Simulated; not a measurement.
# SrN2C, PBE: a self-consistent calculation at fixed positions

Program: an electronic-structure code (development build), plane waves with its own PAW datasets. The cell matches entry 2204347 of the Crystallography Open Database, at 1.047 times its volume per atom.

## Input

Lengths are in Å, energies in eV and positions fractional. Keys for the starting density, mixing and convergence are left out.

```yaml
crystal:
  lattice:
    - [2.017125, 3.493761, 0.0]
    - [-2.017125, 3.493761, 0.0]
    - [-2.017125, 1.164583, 5.0863]
  atoms:
    - { symbol: Sr, position: [0.5, 0.0, 0.5001] }
    - { symbol: "N", position: [0.082, 0.836, 0.246] }
    - { symbol: "N", position: [0.918, 0.164, 0.754] }
    - { symbol: C, position: [0.0, 0.0, 0.0] }
kpoints:
  mp_grid: { grid: [5, 6, 4], shift: [0.5, 0.5, 0.5] }
magnetization:
  spin_polarized: false
scf:
  occupations: { method: fermi_dirac }
  lower_state_search: "off"
hamiltonian:
  pseudopotentials: { kind: paw }
  xc: pbe
basis:
  ecutwfc: 420
```

## Result

- Free energy: -4566.5473 eV per cell, -1141.6368 eV per atom (its zero depends on the PAW datasets)
- Energy extrapolated to zero smearing: -4566.5473 eV per cell
- Valence electrons: 24
- k-points at the start of the run: 60
- Spin: not polarised

Electrons near each atom are the smooth valence density's integral over a sphere (radii in Å: Sr 1.40, N 1.02, C 1.06). The spheres may overlap, only waves up to 11 Å⁻¹ are summed, and the values aren't ionic charges.

| Atom | Electrons |
|---|---|
| Sr 1 | 8.03 |
| N 2 | 5.28 |
| N 3 | 5.28 |
| C 4 | 5.10 |

Long-wave Fourier components of the smooth valence density, as the integral over the cell of the density times exp(-iG·r), in electrons:

| h k l | d, Å | Re | Im |
|---|---|---|---|
| 0 0 1 | 5.086 | -3.92 | 0.00 |
| 0 1 1 | 3.406 | 3.79 | 0.00 |
| 1 0 0 | 3.406 | 3.79 | 0.00 |
| 1 1 0 | 3.406 | 3.79 | 0.00 |
| 0 1 0 | 3.176 | 11.0 | 0.00 |
| 1 0 -1 | 3.176 | 11.0 | 0.00 |
| 1 1 1 | 3.176 | 11.0 | 0.00 |
| 1 1 -1 | 2.576 | 2.71 | 0.00 |
| 1 0 1 | 2.576 | 2.71 | 0.00 |
| 0 1 2 | 2.576 | 2.71 | 0.00 |
| 0 0 2 | 2.543 | -0.52 | 0.00 |
| 0 1 -1 | 2.298 | -6.16 | 0.00 |
| 1 0 -2 | 2.298 | -6.16 | 0.00 |
| 1 1 2 | 2.298 | -6.16 | 0.00 |

This state isn't known to be the ground state.
